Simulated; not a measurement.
# Pt6Ce2, PBE +U: a self-consistent calculation at fixed positions

Program: an electronic-structure code (development build), plane waves with its own PAW datasets. The cell is a known structure type with other elements put in, then strained and with its atoms displaced. It was generated, and needn't be a real material.

## Input

Lengths are in Å, energies in eV and positions fractional. Keys for the starting density, mixing and convergence are left out.

```yaml
crystal:
  lattice:
    - [5.91151, 0.110442, -0.092164]
    - [0.090938, 4.719163, -0.054228]
    - [-0.081113, -0.057963, 5.206183]
  atoms:
    - { symbol: Pt, position: [0.989088, 0.510395, 0.344483] }
    - { symbol: Pt, position: [0.504767, 0.993042, 0.65698] }
    - { symbol: Pt, position: [0.248012, 0.992019, 0.157722] }
    - { symbol: Pt, position: [0.745833, 0.002293, 0.161107] }
    - { symbol: Pt, position: [0.747048, 0.479798, 0.849564] }
    - { symbol: Pt, position: [0.243763, 0.506357, 0.847021] }
    - { symbol: Ce, position: [0.990089, 0.997693, 0.654824], spin: 1.0 }
    - { symbol: Ce, position: [0.50977, 0.49928, 0.356204], spin: 1.0 }
kpoints:
  mp_grid: { grid: [3, 4, 4], shift: [0.0, 0.0, 0.5] }
magnetization:
  spin_polarized: true
scf:
  occupations: { method: fermi_dirac }
hamiltonian:
  pseudopotentials: { kind: paw }
  xc: pbe
  hubbard:
    projectors: all-electron-ortho-atomic
    sites: [{ species: Ce, l: f, u_eff: 3.37 }]
basis:
  ecutwfc: 420
```

## Result

- Free energy: -88292.8333 eV per cell, -11036.6042 eV per atom (its zero depends on the PAW datasets)
- Energy extrapolated to zero smearing: -88292.7182 eV per cell
- Valence electrons: 132
- k-points at the start of the run: 24
- Spin: collinear
- Total spin moment of the cell: about 1.3 μB

Electrons near each atom are the smooth valence density's integral over a sphere (radii in Å: Pt 1.40, Ce 1.40). The spheres may overlap, only waves up to 11 Å⁻¹ are summed, and the values aren't ionic charges. The spin moments are the program's own, from other spheres that don't overlap.

| Atom | Electrons | Spin moment, μB |
|---|---|---|
| Pt 1 | 17.02 | -0.04 |
| Pt 2 | 17.02 | -0.04 |
| Pt 3 | 16.96 | -0.02 |
| Pt 4 | 17.01 | -0.04 |
| Pt 5 | 17.02 | -0.04 |
| Pt 6 | 16.96 | -0.02 |
| Ce 7 | 9.56 | 0.67 |
| Ce 8 | 9.57 | 0.67 |

Long-wave Fourier components of the smooth valence density, as its integral over the cell times exp(-iG·r), in electrons:

| h k l | d, Å | Re | Im |
|---|---|---|---|
| 1 0 0 | 5.906 | 0.08 | 2.67 |
| 0 0 1 | 5.203 | 6.91 | -0.39 |
| 0 1 0 | 4.716 | 0.13 | 0.93 |
| 1 0 -1 | 3.965 | -0.32 | 9.64 |
| 1 0 1 | 3.846 | 1.00 | -12.2 |
| 1 1 0 | 3.754 | -10.7 | 0.07 |
| 1 -1 0 | 3.620 | -16.4 | -0.83 |
| 0 1 -1 | 3.533 | -1.89 | 9.88 |
| 0 1 1 | 3.457 | 0.82 | -12.2 |
| 1 1 -1 | 3.099 | 8.56 | -1.19 |
| 1 1 1 | 2.993 | 7.51 | 0.75 |
| 1 -1 -1 | 2.974 | 7.31 | 0.98 |
| 1 -1 1 | 2.969 | 2.74 | -0.74 |
| 2 0 0 | 2.953 | -12.6 | -1.24 |

This state isn't known to be the ground state. An open f shell has many self-consistent states, and a run often ends in a higher one.
